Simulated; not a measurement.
# Bi4Pd2O8, PBE: a self-consistent calculation at fixed positions

Program: an electronic-structure code (development build), plane waves with its own PAW datasets. The cell is a slab in vacuum. It was generated, and needn't be a real material.

## Input

Lengths are in Å, energies in eV and positions fractional. Keys for the starting density, mixing and convergence are left out.

```yaml
crystal:
  lattice:
    - [5.875268, 0.0, 0.0]
    - [-0.024622, -8.579092, 0.0]
    - [0.0, 0.0, 15.767617]
  atoms:
    - { symbol: Bi, position: [0.130322, 0.19716, 0.167788] }
    - { symbol: Bi, position: [0.628238, 0.534335, 0.173104] }
    - { symbol: Bi, position: [0.632833, 0.050495, 0.238939] }
    - { symbol: Bi, position: [0.139403, 0.679842, 0.243149] }
    - { symbol: Pd, position: [0.314582, 0.865656, 0.084331] }
    - { symbol: Pd, position: [0.805278, 0.864883, 0.074664] }
    - { symbol: O, position: [0.277101, 0.954055, 0.185183] }
    - { symbol: O, position: [0.31389, 0.088505, 0.015493] }
    - { symbol: O, position: [0.8007, 0.245316, 0.232211] }
    - { symbol: O, position: [0.271801, 0.655514, 0.127695] }
    - { symbol: O, position: [0.282142, 0.452793, 0.233512] }
    - { symbol: O, position: [0.78462, 0.052609, 0.126553] }
    - { symbol: O, position: [0.789706, 0.761149, 0.19227] }
    - { symbol: O, position: [0.795006, 0.656623, 0.022471] }
kpoints:
  mp_grid: { grid: [3, 2, 1], shift: [0.5, 0.5, 0.0] }
magnetization:
  spin_polarized: false
scf:
  occupations: { method: fermi_dirac }
  lower_state_search: "off"
hamiltonian:
  pseudopotentials: { kind: paw }
  xc: pbe
basis:
  ecutwfc: 420
```

## Result

- Free energy: -68053.8664 eV per cell, -4860.9905 eV per atom (its zero depends on the PAW datasets)
- Energy extrapolated to zero smearing: -68053.7385 eV per cell
- Valence electrons: 144
- k-points at the start of the run: 3
- Spin: not polarised

Electrons near each atom are the smooth valence density's integral over a sphere (radii in Å: Bi 1.40, Pd 1.40, O 0.95). The spheres may overlap, only waves up to 11 Å⁻¹ are summed, and the values aren't ionic charges.

| Atom | Electrons |
|---|---|
| Bi 1 | 12.61 |
| Bi 2 | 12.61 |
| Bi 3 | 13.14 |
| Bi 4 | 12.95 |
| Pd 5 | 17.75 |
| Pd 6 | 17.70 |
| O 7 | 5.73 |
| O 8 | 5.31 |
| O 9 | 5.70 |
| O 10 | 5.69 |
| O 11 | 5.58 |
| O 12 | 5.79 |
| O 13 | 5.60 |
| O 14 | 5.41 |

Long-wave Fourier components of the smooth valence density, as its integral over the cell times exp(-iG·r), in electrons:

| h k l | d, Å | Re | Im |
|---|---|---|---|
| 0 0 1 | 15.768 | 72.6 | -104 |
| 0 1 0 | 8.579 | 25.1 | 27.9 |
| 0 0 2 | 7.884 | -31.3 | -78.0 |
| 0 1 1 | 7.536 | 34.4 | 11.4 |
| 0 1 -1 | 7.536 | 7.89 | 34.2 |
| 1 0 0 | 5.875 | -0.50 | -0.22 |
| 0 1 2 | 5.805 | 32.0 | -4.59 |
| 0 1 -2 | 5.805 | -6.97 | 30.9 |
| 1 0 1 | 5.505 | -1.64 | 0.54 |
| 1 0 -1 | 5.505 | 0.15 | 0.60 |
| 0 0 3 | 5.256 | -36.0 | -1.92 |
| 1 -1 0 | 4.854 | -1.25 | 2.01 |
| 1 1 0 | 4.841 | -1.98 | 3.06 |
| 1 0 2 | 4.711 | -1.17 | 2.10 |

This state isn't known to be the ground state.
